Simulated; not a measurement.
# Eu2Pt4, r2SCAN: a self-consistent calculation at fixed positions

Program: an electronic-structure code (development build), plane waves with its own PAW datasets. The cell is a known structure type with other elements put in, at an estimated volume. It was generated, and needn't be a real material.

## Input

Lengths are in Å, energies in eV and positions fractional. Keys for the starting density, mixing and convergence are left out.

```yaml
crystal:
  lattice:
    - [0.0, 4.072896, 4.072896]
    - [4.072896, 0.0, 4.072896]
    - [4.072896, 4.072896, 0.0]
  atoms:
    - { symbol: Eu, position: [0.0, 0.0, 0.0] }
    - { symbol: Eu, position: [0.25, 0.25, 0.25] }
    - { symbol: Pt, position: [0.625, 0.625, 0.625] }
    - { symbol: Pt, position: [0.125, 0.625, 0.625] }
    - { symbol: Pt, position: [0.625, 0.625, 0.125] }
    - { symbol: Pt, position: [0.625, 0.125, 0.625] }
kpoints:
  mp_grid: { grid: [4, 4, 4], shift: [0.0, 0.0, 0.0] }
magnetization:
  spin_polarized: false
scf:
  occupations: { method: fermi_dirac }
  lower_state_search: standard
hamiltonian:
  pseudopotentials: { kind: paw }
  xc: r2scan
basis:
  ecutwfc: 500
```

## Result

- Free energy: -67698.3147 eV per cell, -11283.0525 eV per atom (its zero depends on the PAW datasets)
- Energy extrapolated to zero smearing: -67698.1632 eV per cell
- Valence electrons: 106
- k-points at the start of the run: 36 (the crystal's symmetry wasn't imposed)
- Spin: not polarised

Electrons near each atom are the smooth valence density's integral over a sphere (radii in Å: Eu 1.40, Pt 1.40). The spheres may overlap, only waves up to 11 Å⁻¹ are summed, and the values aren't ionic charges.

| Atom | Electrons |
|---|---|
| Eu 1 | 14.63 |
| Eu 2 | 14.63 |
| Pt 3 | 16.86 |
| Pt 4 | 16.86 |
| Pt 5 | 16.86 |
| Pt 6 | 16.85 |

Long-wave Fourier components of the smooth valence density, as its integral over the cell times exp(-iG·r), in electrons:

| h k l | d, Å | Re | Im |
|---|---|---|---|
| 0 0 1 | 4.703 | -7.70 | 7.70 |
| 0 1 0 | 4.703 | -7.69 | 7.69 |
| 1 0 0 | 4.703 | -7.70 | 7.70 |
| 1 1 1 | 4.703 | -7.70 | -7.70 |
| 0 1 -1 | 2.880 | 18.4 | 0.00 |
| 1 0 -1 | 2.880 | 18.3 | 0.00 |
| 1 1 2 | 2.880 | 18.3 | 0.00 |
| 1 2 1 | 2.880 | 18.4 | 0.00 |
| 1 -1 0 | 2.880 | 18.4 | 0.00 |
| 2 1 1 | 2.880 | 18.3 | 0.00 |
| 0 1 2 | 2.456 | 20.2 | 20.2 |
| 0 2 1 | 2.456 | 20.2 | 20.2 |
| 1 0 2 | 2.456 | 20.2 | 20.2 |
| 1 1 -1 | 2.456 | 20.2 | -20.2 |

This state isn't known to be the ground state.
